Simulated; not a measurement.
# Zr4H4SrP4, a composed functional: a self-consistent calculation at fixed positions

Program: an electronic-structure code (development build), plane waves with its own PAW datasets. The cell is a stack of two films. It was generated, and needn't be a real material.

## Input

Lengths are in Å, energies in eV and positions fractional. Keys for the starting density, mixing and convergence are left out.

```yaml
crystal:
  lattice:
    - [4.235903, -0.023563, -0.011153]
    - [-0.04515, 4.232047, 0.001938]
    - [-0.03053, 0.00515, 11.646177]
  atoms:
    - { symbol: Zr, position: [0.482927, 0.973862, 0.177616] }
    - { symbol: Zr, position: [0.50292, 0.493072, 0.420494] }
    - { symbol: Zr, position: [0.982056, 0.475883, 0.183928] }
    - { symbol: Zr, position: [0.978491, 0.97193, 0.41713] }
    - { symbol: H, position: [0.240081, 0.745737, 0.059535] }
    - { symbol: H, position: [0.753973, 0.225466, 0.300119] }
    - { symbol: H, position: [0.233437, 0.74368, 0.299085] }
    - { symbol: H, position: [0.729253, 0.251206, 0.062039] }
    - { symbol: Sr, position: [0.874047, 0.66433, 0.790726] }
    - { symbol: P, position: [0.877929, 0.173154, 0.559094] }
    - { symbol: P, position: [0.375875, 0.67453, 0.552128] }
    - { symbol: P, position: [0.3864, 0.170157, 0.654706] }
    - { symbol: P, position: [0.382729, 0.176531, 0.918778] }
kpoints:
  mp_grid: { grid: [4, 4, 2], shift: [0.0, 0.5, 0.0] }
magnetization:
  spin_polarized: false
scf:
  occupations: { method: fermi_dirac }
  lower_state_search: "off"
hamiltonian:
  pseudopotentials: { kind: paw }
  xc: { exchange: { pbe: 0.17, slater: 0.83 }, correlation: lda }
basis:
  ecutwfc: 420
```

## Result

- Free energy: -22871.3530 eV per cell, -1759.3348 eV per atom (its zero depends on the PAW datasets)
- Energy extrapolated to zero smearing: -22871.2224 eV per cell
- Valence electrons: 82
- k-points at the start of the run: 16
- Spin: not polarised

Electrons near each atom are the smooth valence density's integral over a sphere (radii in Å: Zr 1.40, H 0.66, Sr 1.40, P 1.39). The spheres may overlap, only waves up to 11 Å⁻¹ are summed, and the values aren't ionic charges.

| Atom | Electrons |
|---|---|
| Zr 1 | 10.17 |
| Zr 2 | 11.17 |
| Zr 3 | 10.17 |
| Zr 4 | 10.97 |
| H 5 | 0.64 |
| H 6 | 0.74 |
| H 7 | 0.74 |
| H 8 | 0.65 |
| Sr 9 | 7.99 |
| P 10 | 5.68 |
| P 11 | 6.08 |
| P 12 | 4.59 |
| P 13 | 4.07 |

Long-wave Fourier components of the smooth valence density, as its integral over the cell times exp(-iG·r), in electrons:

| h k l | d, Å | Re | Im |
|---|---|---|---|
| 0 0 1 | 11.646 | -14.0 | -15.9 |
| 0 0 2 | 5.823 | -2.63 | 0.38 |
| 1 0 0 | 4.235 | -0.06 | 1.79 |
| 0 1 0 | 4.232 | -0.54 | 1.35 |
| 1 0 -1 | 3.987 | 1.38 | -1.80 |
| 0 1 1 | 3.978 | -1.07 | -1.69 |
| 0 1 -1 | 3.976 | 1.08 | 0.86 |
| 1 0 1 | 3.974 | -0.94 | 0.47 |
| 0 0 3 | 3.882 | -17.8 | -8.00 |
| 1 0 -2 | 3.434 | -1.70 | -5.54 |
| 0 1 2 | 3.425 | -0.61 | -5.46 |
| 0 1 -2 | 3.422 | 5.65 | -1.87 |
| 1 0 2 | 3.417 | -7.14 | -0.92 |
| 1 -1 0 | 3.018 | -1.47 | -4.23 |

This state isn't known to be the ground state.
